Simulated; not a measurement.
# Zr2Al4C5, a composed functional: a self-consistent calculation at fixed positions

Program: an electronic-structure code (development build), plane waves with its own PAW datasets. The cell is strained, with displaced atoms. It was generated, and needn't be a real material.

## Input

Lengths are in Å, energies in eV and positions fractional. Keys for the starting density, mixing and convergence are left out.

```yaml
crystal:
  lattice:
    - [3.356584, -0.001583, -0.009575]
    - [-1.679663, 2.913542, 0.006863]
    - [-1.718095, 0.981558, 13.820837]
  atoms:
    - { symbol: Zr, position: [0.663416, 0.432112, 0.892683] }
    - { symbol: Al, position: [0.095455, 0.806521, 0.522804] }
    - { symbol: Al, position: [0.36522, 0.676909, 0.060458] }
    - { symbol: C, position: [0.010489, 0.979623, 0.011011] }
    - { symbol: C, position: [0.229421, 0.752705, 0.791339] }
    - { symbol: Al, position: [0.06632, 0.963338, 0.20668] }
    - { symbol: Zr, position: [0.893876, 0.116202, 0.69698] }
    - { symbol: C, position: [0.529191, 0.490415, 0.589971] }
    - { symbol: C, position: [0.373051, 0.605965, 0.199609] }
    - { symbol: Al, position: [0.487747, 0.549327, 0.341528] }
    - { symbol: C, position: [0.183811, 0.920262, 0.393618] }
kpoints:
  mp_grid: { grid: [6, 6, 2], shift: [0.5, 0.5, 0.5] }
magnetization:
  spin_polarized: false
scf:
  occupations: { method: fermi_dirac }
  lower_state_search: "off"
hamiltonian:
  pseudopotentials: { kind: paw }
  xc: { exchange: r2scan, correlation: pbesol }
basis:
  ecutwfc: 500
```

## Result

- Free energy: -11841.6782 eV per cell, -1076.5162 eV per atom (its zero depends on the PAW datasets)
- Energy extrapolated to zero smearing: -11841.6449 eV per cell
- Valence electrons: 56
- k-points at the start of the run: 36
- Spin: not polarised

Electrons near each atom are the smooth valence density's integral over a sphere (radii in Å: Zr 1.40, Al 1.40, C 1.06). The spheres may overlap, only waves up to 11 Å⁻¹ are summed, and the values aren't ionic charges.

| Atom | Electrons |
|---|---|
| Zr 1 | 10.07 |
| Al 2 | 2.83 |
| Al 3 | 3.02 |
| C 4 | 3.94 |
| C 5 | 3.90 |
| Al 6 | 3.02 |
| Zr 7 | 10.12 |
| C 8 | 3.88 |
| C 9 | 4.30 |
| Al 10 | 2.90 |
| C 11 | 4.00 |

Long-wave Fourier components of the smooth valence density, as its integral over the cell times exp(-iG·r), in electrons:

| h k l | d, Å | Re | Im |
|---|---|---|---|
| 0 0 1 | 13.815 | 4.01 | 11.9 |
| 0 0 2 | 6.908 | -4.96 | 1.82 |
| 0 0 3 | 4.605 | 3.14 | 2.22 |
| 0 0 4 | 3.454 | -3.40 | 7.21 |
| 0 1 0 | 2.905 | -0.80 | 0.27 |
| 1 -1 -1 | 2.904 | 0.20 | -2.30 |
| 1 0 0 | 2.899 | 1.14 | 1.37 |
| 0 1 1 | 2.885 | 2.03 | -0.07 |
| 1 0 -1 | 2.881 | 6.86 | 0.14 |
| 1 -1 0 | 2.879 | 4.55 | -1.53 |
| 1 -1 -2 | 2.805 | -8.02 | -4.75 |
| 0 1 -1 | 2.803 | -8.16 | 0.06 |
| 1 0 1 | 2.796 | -8.08 | 4.80 |
| 0 0 5 | 2.763 | 0.71 | -0.57 |

This state isn't known to be the ground state.
